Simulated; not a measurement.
# FeSnCu2S4, r2SCAN +U: a self-consistent calculation at fixed positions

Program: an electronic-structure code (development build), plane waves with its own PAW datasets. The cell is strained, with displaced atoms. It was generated, and needn't be a real material.

## Input

Lengths are in Å, energies in eV and positions fractional. Keys for the starting density, mixing and convergence are left out.

```yaml
crystal:
  lattice:
    - [-0.001631, 5.349453, 0.009837]
    - [5.353515, -0.001631, -0.016865]
    - [2.692506, 2.664249, -5.261271]
  atoms:
    - { symbol: Fe, position: [0.00153, 0.032664, 0.971449] }
    - { symbol: Sn, position: [0.54791, 0.507848, 0.995436] }
    - { symbol: Cu, position: [0.285637, 0.740521, 0.504934] }
    - { symbol: Cu, position: [0.761735, 0.24212, 0.487633] }
    - { symbol: S, position: [0.343899, 0.338784, 0.738601] }
    - { symbol: S, position: [0.637858, 0.161535, 0.26401] }
    - { symbol: S, position: [0.83656, 0.881468, 0.75412] }
    - { symbol: S, position: [0.125725, 0.612143, 0.272746] }
kpoints:
  mp_grid: { grid: [4, 4, 4], shift: [0.0, 0.5, 0.0] }
magnetization:
  spin_polarized: true
scf:
  occupations: { method: fermi_dirac }
hamiltonian:
  pseudopotentials: { kind: paw }
  xc: r2scan
  hubbard:
    projectors: all-electron-ortho-atomic
    sites:
      - { species: Cu, l: d, u_eff: 5.9 }
      - { species: Fe, l: d, u_eff: 1.21 }
basis:
  ecutwfc: 500
```

## Result

- Free energy: -27409.3402 eV per cell, -3426.1675 eV per atom (its zero depends on the PAW datasets)
- Energy extrapolated to zero smearing: -27409.3396 eV per cell
- Valence electrons: 92
- k-points at the start of the run: 32
- Spin: collinear
- Total spin moment of the cell: about 4.0 μB

Electrons near each atom are the smooth valence density's integral over a sphere (radii in Å: Fe 1.40, Sn 1.40, Cu 1.40, S 1.32). The spheres may overlap, only waves up to 11 Å⁻¹ are summed, and the values aren't ionic charges. The spin moments are the program's own, from other spheres that don't overlap.

| Atom | Electrons | Spin moment, μB |
|---|---|---|
| Fe 1 | 15.67 | 3.06 |
| Sn 2 | 12.80 | 0.01 |
| Cu 3 | 18.73 | 0.04 |
| Cu 4 | 19.28 | 0.04 |
| S 5 | 5.72 | 0.06 |
| S 6 | 5.87 | 0.04 |
| S 7 | 5.86 | 0.04 |
| S 8 | 5.45 | 0.06 |

Long-wave Fourier components of the smooth valence density, as the integral over the cell of the density times exp(-iG·r), in electrons:

| h k l | d, Å | Re | Im |
|---|---|---|---|
| 0 0 1 | 5.258 | -10.7 | 2.02 |
| 0 1 1 | 4.783 | 1.59 | 1.91 |
| 1 0 0 | 4.775 | 0.93 | 3.66 |
| 1 0 1 | 4.761 | 7.57 | 4.73 |
| 0 1 0 | 4.759 | 2.28 | -3.88 |
| 1 -1 0 | 3.785 | -9.63 | 7.18 |
| 1 1 1 | 3.783 | -9.73 | -5.28 |
| 1 -1 -1 | 3.082 | 49.6 | -19.7 |
| 1 1 2 | 3.073 | 48.4 | -12.4 |
| 1 1 0 | 3.068 | 47.2 | 2.52 |
| 1 -1 1 | 3.062 | 47.1 | 8.01 |
| 0 1 2 | 2.941 | 5.56 | 2.94 |
| 1 0 -1 | 2.937 | 4.02 | 0.87 |
| 1 0 2 | 2.927 | -2.71 | 6.51 |

This state isn't known to be the ground state.
